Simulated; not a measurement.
# Mg4Tl4, r2SCAN: a self-consistent calculation at fixed positions

Program: an electronic-structure code (development build), plane waves with its own PAW datasets. The cell is strained, with displaced atoms. It was generated, and needn't be a real material.

## Input

Lengths are in Å, energies in eV and positions fractional. Keys for the starting density, mixing and convergence are left out.

```yaml
crystal:
  lattice:
    - [7.281041, 3.648289, 0.01]
    - [0.004676, 7.287225, -0.011737]
    - [0.007934, -0.005869, 3.640046]
  atoms:
    - { symbol: Mg, position: [0.007219, 0.990398, 0.019034] }
    - { symbol: Mg, position: [0.995077, 0.494387, 0.982038] }
    - { symbol: Mg, position: [0.503308, 0.239079, 0.00697] }
    - { symbol: Mg, position: [0.485533, 0.767022, 0.014654] }
    - { symbol: Tl, position: [0.249083, 0.126658, 0.500628] }
    - { symbol: Tl, position: [0.241125, 0.628978, 0.506373] }
    - { symbol: Tl, position: [0.751273, 0.369038, 0.517692] }
    - { symbol: Tl, position: [0.752084, 0.878964, 0.486607] }
kpoints:
  mp_grid: { grid: [3, 3, 5], shift: [0.0, 0.0, 0.0] }
magnetization:
  spin_polarized: false
scf:
  occupations: { method: tetrahedron }
  lower_state_search: "off"
hamiltonian:
  pseudopotentials: { kind: paw }
  xc: r2scan
basis:
  ecutwfc: 500
```

## Result

- Free energy: -53540.0511 eV per cell, -6692.5064 eV per atom (its zero depends on the PAW datasets)
- Valence electrons: 92
- k-points at the start of the run: 23
- Spin: not polarised

Electrons near each atom are the smooth valence density's integral over a sphere (radii in Å: Mg 1.40, Tl 1.40). The spheres may overlap, only waves up to 11 Å⁻¹ are summed, and the values aren't ionic charges.

| Atom | Electrons |
|---|---|
| Mg 1 | 8.78 |
| Mg 2 | 8.76 |
| Mg 3 | 8.75 |
| Mg 4 | 8.75 |
| Tl 5 | 11.41 |
| Tl 6 | 11.39 |
| Tl 7 | 11.37 |
| Tl 8 | 11.39 |

Long-wave Fourier components of the smooth valence density, as its integral over the cell times exp(-iG·r), in electrons:

| h k l | d, Å | Re | Im |
|---|---|---|---|
| 1 0 0 | 7.279 | 0.98 | -0.76 |
| 1 1 0 | 6.520 | -0.31 | 0.34 |
| 0 1 0 | 6.513 | 2.19 | -0.18 |
| 2 1 0 | 4.041 | -0.28 | -0.01 |
| 1 -1 0 | 4.037 | -3.07 | -0.99 |
| 1 2 0 | 3.644 | -2.99 | 1.35 |
| 0 0 1 | 3.640 | -2.92 | -0.50 |
| 2 0 0 | 3.639 | -2.94 | 0.17 |
| 1 0 1 | 3.261 | -0.65 | 0.40 |
| 2 2 0 | 3.260 | -0.54 | 0.74 |
| 0 2 0 | 3.256 | -0.54 | 1.94 |
| 1 0 -1 | 3.250 | -0.66 | -1.52 |
| 0 1 -1 | 3.184 | -0.41 | 3.34 |
| 1 1 -1 | 3.179 | -1.13 | -0.43 |

This state isn't known to be the ground state.
